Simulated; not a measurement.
# Te4Rb4, a composed functional: a self-consistent calculation at fixed positions

Program: an electronic-structure code (development build), plane waves with its own PAW datasets. The cell is a known structure type with other elements put in, at an estimated volume. It was generated, and needn't be a real material.

## Input

Lengths are in Å, energies in eV and positions fractional. Keys for the starting density, mixing and convergence are left out.

```yaml
crystal:
  lattice:
    - [7.001749, 0.0, 0.0]
    - [-0.349609, 7.173861, 0.0]
    - [-1.542914, -2.155306, 7.017177]
  atoms:
    - { symbol: Te, position: [0.198, 0.101, 0.286] }
    - { symbol: Te, position: [0.802, 0.899, 0.714] }
    - { symbol: Rb, position: [0.675, 0.794, 0.166] }
    - { symbol: Rb, position: [0.325, 0.206, 0.834] }
    - { symbol: Te, position: [0.877, 0.303, 0.049] }
    - { symbol: Te, position: [0.123, 0.697, 0.951] }
    - { symbol: Rb, position: [0.281, 0.653, 0.489] }
    - { symbol: Rb, position: [0.719, 0.347, 0.511] }
kpoints:
  mp_grid: { grid: [3, 3, 3], shift: [0.0, 0.5, 0.0] }
magnetization:
  spin_polarized: false
scf:
  occupations: { method: fermi_dirac }
  lower_state_search: "off"
hamiltonian:
  pseudopotentials: { kind: paw }
  xc:
    exchange: { pbe: { weight: 1.0, kappa: 0.763, mu: 0.2193 } }
    correlation: pbe
basis:
  ecutwfc: 420
```

## Result

- Free energy: -40986.2062 eV per cell, -5123.2758 eV per atom (its zero depends on the PAW datasets)
- Energy extrapolated to zero smearing: -40986.1154 eV per cell
- Valence electrons: 100
- k-points at the start of the run: 14
- Spin: not polarised

Electrons near each atom are the smooth valence density's integral over a sphere (radii in Å: Te 1.40, Rb 1.40). The spheres may overlap, only waves up to 11 Å⁻¹ are summed, and the values aren't ionic charges.

| Atom | Electrons |
|---|---|
| Te 1 | 14.02 |
| Te 2 | 14.02 |
| Rb 3 | 7.45 |
| Rb 4 | 7.45 |
| Te 5 | 13.99 |
| Te 6 | 13.99 |
| Rb 7 | 7.45 |
| Rb 8 | 7.45 |

Long-wave Fourier components of the smooth valence density, as its integral over the cell times exp(-iG·r), in electrons:

| h k l | d, Å | Re | Im |
|---|---|---|---|
| 0 0 1 | 7.017 | 13.5 | 0.00 |
| 0 1 0 | 6.858 | 9.34 | 0.00 |
| 1 0 0 | 6.809 | 20.1 | 0.00 |
| 0 1 -1 | 5.835 | 7.68 | 0.00 |
| 1 0 -1 | 5.562 | 25.6 | 0.00 |
| 1 -1 0 | 5.128 | -1.46 | 0.00 |
| 1 1 -1 | 4.653 | 26.4 | 0.00 |
| 1 1 0 | 4.581 | 2.07 | 0.00 |
| 1 0 1 | 4.409 | 5.32 | 0.00 |
| 0 1 1 | 4.312 | -14.3 | 0.00 |
| 1 -1 1 | 4.238 | -15.4 | 0.00 |
| 1 -1 -1 | 4.050 | -9.54 | 0.00 |
| 0 1 -2 | 3.579 | -29.6 | 0.00 |
| 0 2 -1 | 3.514 | -6.42 | 0.00 |

This state isn't known to be the ground state.
